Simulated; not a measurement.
# Ni2LiSn, a composed functional: a self-consistent calculation at fixed positions

Program: an electronic-structure code (development build), plane waves with its own PAW datasets. The cell is strained, with displaced atoms. It was generated, and needn't be a real material.

## Input

Lengths are in Å, energies in eV and positions fractional. Keys for the starting density, mixing and convergence are left out.

```yaml
crystal:
  lattice:
    - [-0.01148, 2.919555, 2.800644]
    - [2.863676, -0.085981, 2.875145]
    - [2.912236, 3.042617, -0.134542]
  atoms:
    - { symbol: Ni, position: [0.279985, 0.269116, 0.215096] }
    - { symbol: Ni, position: [0.751749, 0.771544, 0.727709] }
    - { symbol: Li, position: [0.510186, 0.498927, 0.51575] }
    - { symbol: Sn, position: [0.030135, 0.981586, 0.963393] }
kpoints:
  mp_grid: { grid: [4, 3, 3], shift: [0, 0, 0] }
magnetization:
  spin_polarized: false
scf:
  occupations: { method: gaussian, width: 0.0107 }
hamiltonian:
  pseudopotentials: { kind: paw }
  xc:
    exchange: pbe
    correlation: pbe
    exx: { coeff: 0.273, omega: 0.212 }
basis:
  ecutwfc: 420
```

## Result

The hybrid ran on the mesh above. Its free energy and density were then corrected to a 5×5×5 mesh, by adding the change that a PBE run showed between the two meshes.

- Free energy: -17909.3323 eV per cell, -4477.3331 eV per atom (its zero depends on the PAW datasets)
- Valence electrons: 53
- k-points at the start of the run: 19
- Spin: not polarised

Electrons near each atom are the smooth valence density's integral over a sphere (radii in Å: Ni 1.38, Li 1.40, Sn 1.40). The spheres may overlap, only waves up to 11 Å⁻¹ are summed, and the values aren't ionic charges.

| Atom | Electrons |
|---|---|
| Ni 1 | 17.83 |
| Ni 2 | 17.87 |
| Li 3 | 3.30 |
| Sn 4 | 12.64 |

Long-wave Fourier components of the smooth valence density, as its integral over the cell times exp(-iG·r), in electrons:

| h k l | d, Å | Re | Im |
|---|---|---|---|
| 0 0 1 | 3.510 | 8.07 | 2.53 |
| 0 1 0 | 3.432 | 7.17 | 1.01 |
| 1 0 0 | 3.324 | 4.12 | -1.29 |
| 1 1 1 | 3.304 | 7.89 | 1.64 |
| 1 0 1 | 3.018 | -17.3 | -2.19 |
| 1 1 0 | 2.899 | -16.4 | 5.39 |
| 0 1 1 | 2.893 | -17.6 | 1.13 |
| 0 1 -1 | 2.168 | 28.7 | -7.30 |
| 1 1 2 | 2.101 | 28.4 | 4.59 |
| 1 -1 0 | 2.077 | 28.3 | -1.14 |
| 1 0 -1 | 2.069 | 27.1 | -8.09 |
| 1 2 1 | 2.028 | 27.6 | -2.52 |
| 2 1 1 | 2.021 | 27.5 | -3.60 |
| 1 0 2 | 1.853 | 3.32 | 1.66 |

This state isn't known to be the ground state.
